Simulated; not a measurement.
# V2Br6, BLYP: a self-consistent calculation at fixed positions

Program: an electronic-structure code (development build), plane waves with its own PAW datasets. The cell is a known structure type with other elements put in, then strained and with its atoms displaced. It was generated, and needn't be a real material.

## Input

Lengths are in Å, energies in eV and positions fractional. Keys for the starting density, mixing and convergence are left out.

```yaml
crystal:
  lattice:
    - [3.519868, 6.851066, -0.32948]
    - [-4.041235, 7.152078, -0.21478]
    - [-0.063486, -0.173924, 4.205857]
  atoms:
    - { symbol: V, position: [0.356268, 0.327024, 0.237983] }
    - { symbol: V, position: [0.683669, 0.705496, 0.773372] }
    - { symbol: Br, position: [0.374816, 0.983177, 0.265635] }
    - { symbol: Br, position: [0.16688, 0.258369, 0.755761] }
    - { symbol: Br, position: [0.697587, 0.394143, 0.274913] }
    - { symbol: Br, position: [0.581054, 0.101008, 0.76479] }
    - { symbol: Br, position: [0.893735, 0.691155, 0.246305] }
    - { symbol: Br, position: [0.278611, 0.608736, 0.775982] }
kpoints:
  mp_grid: { grid: [3, 3, 4], shift: [0.0, 0.5, 0.5] }
magnetization:
  spin_polarized: false
scf:
  occupations: { method: methfessel_paxton, width: 0.0102 }
  lower_state_search: "off"
hamiltonian:
  pseudopotentials: { kind: paw }
  xc: blyp
basis:
  ecutwfc: 420
```

## Result

- Free energy: -22606.2834 eV per cell, -2825.7854 eV per atom (its zero depends on the PAW datasets)
- Energy extrapolated to zero smearing: -22606.2833 eV per cell
- Valence electrons: 68
- k-points at the start of the run: 18
- Spin: not polarised

Electrons near each atom are the smooth valence density's integral over a sphere (radii in Å: V 1.40, Br 1.40). The spheres may overlap, only waves up to 11 Å⁻¹ are summed, and the values aren't ionic charges.

| Atom | Electrons |
|---|---|
| V 1 | 11.66 |
| V 2 | 11.60 |
| Br 3 | 6.08 |
| Br 4 | 6.11 |
| Br 5 | 5.97 |
| Br 6 | 6.13 |
| Br 7 | 6.10 |
| Br 8 | 6.00 |

Long-wave Fourier components of the smooth valence density, as its integral over the cell times exp(-iG·r), in electrons:

| h k l | d, Å | Re | Im |
|---|---|---|---|
| 1 1 0 | 6.968 | -20.5 | 4.89 |
| 0 1 0 | 6.863 | -9.65 | -2.33 |
| 1 0 0 | 6.424 | -16.2 | -1.40 |
| 0 0 1 | 4.194 | 2.57 | -0.08 |
| 1 2 0 | 4.102 | 5.35 | -6.41 |
| 2 1 0 | 3.823 | 12.7 | -4.45 |
| 1 -1 0 | 3.771 | 12.8 | -5.30 |
| 1 1 -1 | 3.731 | -8.48 | 4.04 |
| 1 0 -1 | 3.626 | 6.37 | -1.03 |
| 0 1 -1 | 3.592 | 10.8 | -1.09 |
| 0 1 1 | 3.565 | -12.5 | 3.35 |
| 2 2 0 | 3.484 | -1.47 | 2.95 |
| 1 1 1 | 3.470 | 5.52 | -1.74 |
| 0 2 0 | 3.431 | -12.7 | -1.98 |

This state isn't known to be the ground state.
